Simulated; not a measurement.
# Nb2Te8, a composed functional: a self-consistent calculation at fixed positions

Program: an electronic-structure code (development build), plane waves with its own PAW datasets. The cell matches entry 1539312 of the Crystallography Open Database, at 1.039 times its volume per atom.

## Input

Lengths are in Å, energies in eV and positions fractional. Keys for the starting density, mixing and convergence are left out.

```yaml
crystal:
  lattice:
    - [6.58177844, 0.0, 0.0]
    - [0.0, 6.58177844, 0.0]
    - [0.0, 0.0, 6.92408358]
  atoms:
    - { symbol: Nb, position: [0.0, 0.0, 0.25] }
    - { symbol: Nb, position: [0.0, 0.0, 0.75] }
    - { symbol: Te, position: [0.1425, 0.3316, 0.0] }
    - { symbol: Te, position: [0.6684, 0.1425, 0.0] }
    - { symbol: Te, position: [0.8575, 0.6684, 0.0] }
    - { symbol: Te, position: [0.3316, 0.8575, 0.0] }
    - { symbol: Te, position: [0.8575, 0.3316, 0.5] }
    - { symbol: Te, position: [0.3316, 0.1425, 0.5] }
    - { symbol: Te, position: [0.1425, 0.6684, 0.5] }
    - { symbol: Te, position: [0.6684, 0.8575, 0.5] }
kpoints:
  mp_grid: { grid: [3, 3, 3], shift: [0.5, 0.5, 0.0] }
magnetization:
  spin_polarized: false
scf:
  occupations: { method: fermi_dirac }
  lower_state_search: "off"
hamiltonian:
  pseudopotentials: { kind: paw }
  xc: { exchange: { rpw86: 0.26, pbe: 0.74 }, correlation: lda }
basis:
  ecutwfc: 420
```

## Result

- Free energy: -65640.3356 eV per cell, -6564.0336 eV per atom (its zero depends on the PAW datasets)
- Energy extrapolated to zero smearing: -65640.2722 eV per cell
- Valence electrons: 154
- k-points at the start of the run: 6
- Spin: not polarised

Electrons near each atom are the smooth valence density's integral over a sphere (radii in Å: Nb 1.40, Te 1.40). The spheres may overlap, only waves up to 11 Å⁻¹ are summed, and the values aren't ionic charges.

| Atom | Electrons |
|---|---|
| Nb 1 | 11.23 |
| Nb 2 | 11.23 |
| Te 3 | 14.14 |
| Te 4 | 14.14 |
| Te 5 | 14.14 |
| Te 6 | 14.14 |
| Te 7 | 14.14 |
| Te 8 | 14.14 |
| Te 9 | 14.14 |
| Te 10 | 14.14 |

Long-wave Fourier components of the smooth valence density, as its integral over the cell times exp(-iG·r), in electrons:

| h k l | d, Å | Re | Im |
|---|---|---|---|
| 0 1 0 | 6.582 | 29.7 | 0.00 |
| 1 0 0 | 6.582 | 29.7 | 0.00 |
| 1 1 0 | 4.654 | -11.2 | 0.00 |
| 1 -1 0 | 4.654 | -11.2 | 0.00 |
| 0 0 2 | 3.462 | 68.3 | 0.00 |
| 0 2 0 | 3.291 | -15.1 | 0.00 |
| 2 0 0 | 3.291 | -15.1 | 0.00 |
| 0 1 2 | 3.064 | -8.78 | 0.00 |
| 0 1 -2 | 3.064 | -8.78 | 0.00 |
| 1 0 2 | 3.064 | -8.78 | 0.00 |
| 1 0 -2 | 3.064 | -8.78 | 0.00 |
| 1 2 0 | 2.943 | 5.04 | 0.00 |
| 1 -2 0 | 2.943 | 5.04 | 0.00 |
| 2 1 0 | 2.943 | 5.04 | 0.00 |

This state isn't known to be the ground state.
